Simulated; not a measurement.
# Eu4Ag4, PBE +U: a self-consistent calculation at fixed positions

Program: an electronic-structure code (development build), plane waves with its own PAW datasets. The cell matches entry 1509312 of the Crystallography Open Database, at 1.004 times its volume per atom.

## Input

Lengths are in Å, energies in eV and positions fractional. Keys for the starting density, mixing and convergence are left out.

```yaml
crystal:
  lattice:
    - [8.04653804, 0.0, 0.0]
    - [0.0, 4.76965375, 0.0]
    - [0.0, 0.0, 6.26542678]
  atoms:
    - { symbol: Eu, position: [0.179, 0.25, 0.135] }
    - { symbol: Eu, position: [0.321, 0.75, 0.635] }
    - { symbol: Eu, position: [0.679, 0.25, 0.365] }
    - { symbol: Eu, position: [0.821, 0.75, 0.865] }
    - { symbol: Ag, position: [0.056, 0.25, 0.62] }
    - { symbol: Ag, position: [0.444, 0.75, 0.12] }
    - { symbol: Ag, position: [0.556, 0.25, 0.88] }
    - { symbol: Ag, position: [0.944, 0.75, 0.38] }
kpoints:
  mp_grid: { grid: [3, 4, 3], shift: [0.5, 0.5, 0.5] }
magnetization:
  spin_polarized: true
scf:
  occupations: { method: fermi_dirac }
hamiltonian:
  pseudopotentials: { kind: paw }
  xc: pbe
  hubbard:
    projectors: all-electron-ortho-atomic
    sites: [{ species: Eu, l: f, u_eff: 4.88 }]
basis:
  ecutwfc: 420
```

## Result

- Free energy: -65429.8185 eV per cell, -8178.7273 eV per atom (its zero depends on the PAW datasets)
- Energy extrapolated to zero smearing: -65429.7427 eV per cell
- Valence electrons: 144
- k-points at the start of the run: 8
- Spin: collinear
- Total spin moment of the cell: about 29.2 μB

Electrons near each atom are the smooth valence density's integral over a sphere (radii in Å: Eu 1.40, Ag 1.40). The spheres may overlap, only waves up to 11 Å⁻¹ are summed, and the values aren't ionic charges. The spin moments are the program's own, from other spheres that don't overlap.

| Atom | Electrons | Spin moment, μB |
|---|---|---|
| Eu 1 | 14.82 | 6.96 |
| Eu 2 | 14.82 | 6.96 |
| Eu 3 | 14.82 | 6.96 |
| Eu 4 | 14.82 | 6.96 |
| Ag 5 | 18.06 | 0.01 |
| Ag 6 | 18.06 | 0.01 |
| Ag 7 | 18.06 | 0.01 |
| Ag 8 | 18.06 | 0.01 |

Long-wave Fourier components of the smooth valence density, as its integral over the cell times exp(-iG·r), in electrons:

| h k l | d, Å | Re | Im |
|---|---|---|---|
| 1 0 1 | 4.944 | -29.2 | 0.00 |
| 1 0 -1 | 4.944 | -29.2 | 0.00 |
| 2 0 0 | 4.023 | 15.5 | 0.00 |
| 0 1 1 | 3.795 | 5.18 | 0.00 |
| 0 1 -1 | 3.795 | -5.18 | 0.00 |
| 1 1 1 | 3.433 | -12.0 | 0.00 |
| 1 1 -1 | 3.433 | -12.0 | 0.00 |
| 1 -1 1 | 3.433 | 12.0 | 0.00 |
| 1 -1 -1 | 3.433 | 12.0 | 0.00 |
| 2 0 1 | 3.385 | -0.84 | 0.00 |
| 2 0 -1 | 3.385 | 0.84 | 0.00 |
| 0 0 2 | 3.133 | -1.96 | 0.00 |
| 2 1 0 | 3.075 | -64.4 | 0.00 |
| 2 -1 0 | 3.075 | 64.4 | 0.00 |

This state isn't known to be the ground state.
